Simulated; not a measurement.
# S4Pt4Tl4, r2SCAN: a self-consistent calculation at fixed positions

Program: an electronic-structure code (development build), plane waves with its own PAW datasets. The cell is a known structure type with other elements put in, then strained and with its atoms displaced. It was generated, and needn't be a real material.

## Input

Lengths are in Å, energies in eV and positions fractional. Keys for the starting density, mixing and convergence are left out.

```yaml
crystal:
  lattice:
    - [7.220321, 0.056388, 0.056096]
    - [0.034981, 4.602633, -0.015407]
    - [0.065209, -0.02887, 8.661944]
  atoms:
    - { symbol: S, position: [0.316541, 0.242616, 0.112971] }
    - { symbol: S, position: [0.162027, 0.769384, 0.591503] }
    - { symbol: S, position: [0.806923, 0.266868, 0.384081] }
    - { symbol: S, position: [0.666677, 0.766286, 0.904726] }
    - { symbol: Pt, position: [0.691146, 0.272632, 0.06942] }
    - { symbol: Pt, position: [0.827001, 0.739747, 0.572681] }
    - { symbol: Pt, position: [0.206118, 0.278445, 0.398211] }
    - { symbol: Pt, position: [0.320834, 0.725774, 0.905554] }
    - { symbol: Tl, position: [0.506341, 0.260536, 0.669386] }
    - { symbol: Tl, position: [0.985349, 0.768014, 0.191647] }
    - { symbol: Tl, position: [0.014033, 0.257226, 0.833281] }
    - { symbol: Tl, position: [0.529264, 0.770052, 0.298978] }
kpoints:
  mp_grid: { grid: [3, 4, 2], shift: [0.0, 0.0, 0.0] }
magnetization:
  spin_polarized: false
scf:
  occupations: { method: fermi_dirac }
  lower_state_search: "off"
hamiltonian:
  pseudopotentials: { kind: paw }
  xc: r2scan
basis:
  ecutwfc: 500
```

## Result

- Free energy: -99601.8612 eV per cell, -8300.1551 eV per atom (its zero depends on the PAW datasets)
- Energy extrapolated to zero smearing: -99601.6784 eV per cell
- Valence electrons: 148
- k-points at the start of the run: 14
- Spin: not polarised

Electrons near each atom are the smooth valence density's integral over a sphere (radii in Å: S 1.32, Pt 1.40, Tl 1.40). The spheres may overlap, only waves up to 11 Å⁻¹ are summed, and the values aren't ionic charges.

| Atom | Electrons |
|---|---|
| S 1 | 5.08 |
| S 2 | 5.09 |
| S 3 | 5.07 |
| S 4 | 5.10 |
| Pt 5 | 16.69 |
| Pt 6 | 16.71 |
| Pt 7 | 16.66 |
| Pt 8 | 16.69 |
| Tl 9 | 11.16 |
| Tl 10 | 11.18 |
| Tl 11 | 11.16 |
| Tl 12 | 11.18 |

Long-wave Fourier components of the smooth valence density, as its integral over the cell times exp(-iG·r), in electrons:

| h k l | d, Å | Re | Im |
|---|---|---|---|
| 0 0 1 | 8.661 | 1.42 | -3.23 |
| 1 0 0 | 7.219 | -0.95 | 1.99 |
| 1 0 1 | 5.588 | -7.65 | -0.16 |
| 1 0 -1 | 5.504 | -11.9 | 0.99 |
| 0 1 0 | 4.602 | -5.80 | -0.04 |
| 0 0 2 | 4.330 | 6.81 | 4.04 |
| 0 1 -1 | 4.076 | 3.68 | -0.65 |
| 0 1 1 | 4.053 | -4.19 | -3.74 |
| 1 1 0 | 3.908 | -2.51 | 3.45 |
| 1 -1 0 | 3.854 | 3.34 | -0.83 |
| 1 0 2 | 3.739 | 30.0 | 5.22 |
| 1 0 -2 | 3.689 | -28.9 | 4.62 |
| 2 0 0 | 3.610 | -11.1 | 0.49 |
| 1 1 1 | 3.566 | 31.6 | -1.12 |

This state isn't known to be the ground state.
